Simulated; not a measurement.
# O4BP, a composed functional: a self-consistent calculation at fixed positions

Program: an electronic-structure code (development build), plane waves with its own PAW datasets. The cell is a crystal's, with a point defect. It was generated, and needn't be a real material.

## Input

Lengths are in Å, energies in eV and positions fractional. Keys for the starting density, mixing and convergence are left out.

```yaml
crystal:
  lattice:
    - [-0.005645, 4.216101, 0.032813]
    - [4.278848, -0.005645, -0.02265]
    - [2.15396, 2.08008, -3.169874]
  atoms:
    - { symbol: O, position: [0.98462, 0.004376, 0.020253] }
    - { symbol: B, position: [0.764921, 0.259809, 0.487002] }
    - { symbol: P, position: [0.404226, 0.290116, 0.744713] }
    - { symbol: O, position: [0.747906, 0.136789, 0.276841] }
    - { symbol: O, position: [0.83629, 0.981563, 0.749396] }
    - { symbol: O, position: [0.012806, 0.604293, 0.257848] }
kpoints:
  mp_grid: { grid: [5, 5, 6], shift: [0.5, 0.5, 0.0] }
magnetization:
  spin_polarized: false
scf:
  occupations: { method: fermi_dirac }
  lower_state_search: "off"
hamiltonian:
  pseudopotentials: { kind: paw }
  xc:
    exchange: { pbe: { weight: 1.0, kappa: 0.936, mu: 0.1296 } }
    correlation: lda
basis:
  ecutwfc: 420
```

## Result

- Free energy: -3164.4148 eV per cell, -527.4025 eV per atom (its zero depends on the PAW datasets)
- Energy extrapolated to zero smearing: -3164.3579 eV per cell
- Valence electrons: 32
- k-points at the start of the run: 76
- Spin: not polarised

Electrons near each atom are the smooth valence density's integral over a sphere (radii in Å: O 0.95, B 1.15, P 1.39). The spheres may overlap, only waves up to 11 Å⁻¹ are summed, and the values aren't ionic charges.

| Atom | Electrons |
|---|---|
| O 1 | 5.92 |
| B 2 | 7.06 |
| P 3 | 6.09 |
| O 4 | 5.98 |
| O 5 | 5.82 |
| O 6 | 5.88 |

Long-wave Fourier components of the smooth valence density, as its integral over the cell times exp(-iG·r), in electrons:

| h k l | d, Å | Re | Im |
|---|---|---|---|
| 0 1 1 | 3.566 | 5.06 | 6.41 |
| 1 0 0 | 3.538 | 9.76 | 9.26 |
| 0 1 0 | 3.531 | 7.79 | -4.10 |
| 1 0 1 | 3.487 | 5.72 | -6.58 |
| 0 0 1 | 3.175 | 1.64 | -3.10 |
| 1 -1 0 | 3.007 | -0.45 | 3.24 |
| 1 1 1 | 2.999 | 2.47 | 0.38 |
| 1 -1 -1 | 2.204 | 6.51 | -7.49 |
| 1 1 0 | 2.184 | 5.14 | 8.43 |
| 1 1 2 | 2.176 | 2.00 | -8.09 |
| 1 -1 1 | 2.163 | 2.66 | 7.79 |
| 0 2 1 | 2.139 | -3.49 | 2.30 |
| 2 0 1 | 2.108 | 0.09 | -1.05 |
| 0 1 2 | 1.905 | 0.84 | -0.62 |

This state isn't known to be the ground state.
